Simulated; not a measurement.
# Si4Se4Zr4, a composed functional: a self-consistent calculation at fixed positions

Program: an electronic-structure code (development build), plane waves with its own PAW datasets. The cell is a slab in vacuum. It was generated, and needn't be a real material.

## Input

Lengths are in Å, energies in eV and positions fractional. Keys for the starting density, mixing and convergence are left out.

```yaml
crystal:
  lattice:
    - [3.603145, 0.0, 0.0]
    - [-0.338234, 8.446376, 0.0]
    - [0.0, 0.0, 22.50825981]
  atoms:
    - { symbol: Si, position: [0.015784, 0.996049, 0.37763915] }
    - { symbol: Si, position: [0.005649, 0.02463, 0.52523829] }
    - { symbol: Si, position: [0.485754, 0.980142, 0.46274602] }
    - { symbol: Si, position: [0.531501, 0.961626, 0.62236086] }
    - { symbol: Se, position: [0.974205, 0.631454, 0.47280064] }
    - { symbol: Se, position: [0.036522, 0.601062, 0.61365117] }
    - { symbol: Se, position: [0.483999, 0.396042, 0.3854454] }
    - { symbol: Se, position: [0.532017, 0.32293, 0.53529009] }
    - { symbol: Zr, position: [0.054937, 0.261327, 0.43914137] }
    - { symbol: Zr, position: [0.938704, 0.235896, 0.61493696] }
    - { symbol: Zr, position: [0.517978, 0.748674, 0.37799263] }
    - { symbol: Zr, position: [0.520194, 0.740708, 0.53697584] }
kpoints:
  mp_grid: { grid: [5, 2, 1], shift: [0.0, 0.5, 0.0] }
magnetization:
  spin_polarized: false
scf:
  occupations: { method: fermi_dirac }
  lower_state_search: "off"
hamiltonian:
  pseudopotentials: { kind: paw }
  xc:
    exchange: { pbe: { weight: 1.0, kappa: 0.854, mu: 0.2638 } }
    correlation: pbe
efield:
  axis: 3
  dipole_correction: true
basis:
  ecutwfc: 420
```

## Result

- Free energy: -41393.8695 eV per cell, -3449.4891 eV per atom (its zero depends on the PAW datasets)
- Energy extrapolated to zero smearing: -41393.7423 eV per cell
- Valence electrons: 128
- k-points at the start of the run: 5
- Spin: not polarised

Electrons near each atom are the smooth valence density's integral over a sphere (radii in Å: Si 1.40, Se 1.40, Zr 1.40). The spheres may overlap, only waves up to 11 Å⁻¹ are summed, and the values aren't ionic charges.

| Atom | Electrons |
|---|---|
| Si 1 | 3.30 |
| Si 2 | 3.61 |
| Si 3 | 3.73 |
| Si 4 | 3.05 |
| Se 5 | 15.31 |
| Se 6 | 14.98 |
| Se 7 | 15.37 |
| Se 8 | 15.19 |
| Zr 9 | 10.34 |
| Zr 10 | 10.06 |
| Zr 11 | 9.93 |
| Zr 12 | 10.31 |

Long-wave Fourier components of the smooth valence density, as the integral over the cell of the density times exp(-iG·r), in electrons:

| h k l | d, Å | Re | Im |
|---|---|---|---|
| 0 0 1 | 22.508 | -108 | -1.63 |
| 0 0 2 | 11.254 | 59.9 | 1.91 |
| 0 1 0 | 8.446 | -28.0 | -1.74 |
| 0 1 1 | 7.908 | 24.3 | 2.23 |
| 0 1 -1 | 7.908 | 23.7 | 0.96 |
| 0 0 3 | 7.503 | -8.94 | -0.55 |
| 0 1 2 | 6.755 | -13.3 | -1.84 |
| 0 1 -2 | 6.755 | -13.6 | 0.17 |
| 0 0 4 | 5.627 | -21.7 | -1.55 |
| 0 1 3 | 5.609 | 0.18 | -0.08 |
| 0 1 -3 | 5.609 | 2.07 | -2.09 |
| 0 1 4 | 4.683 | 8.18 | 3.30 |
| 0 1 -4 | 4.683 | 6.86 | 4.88 |
| 0 0 5 | 4.502 | 24.2 | 3.14 |

This state isn't known to be the ground state.
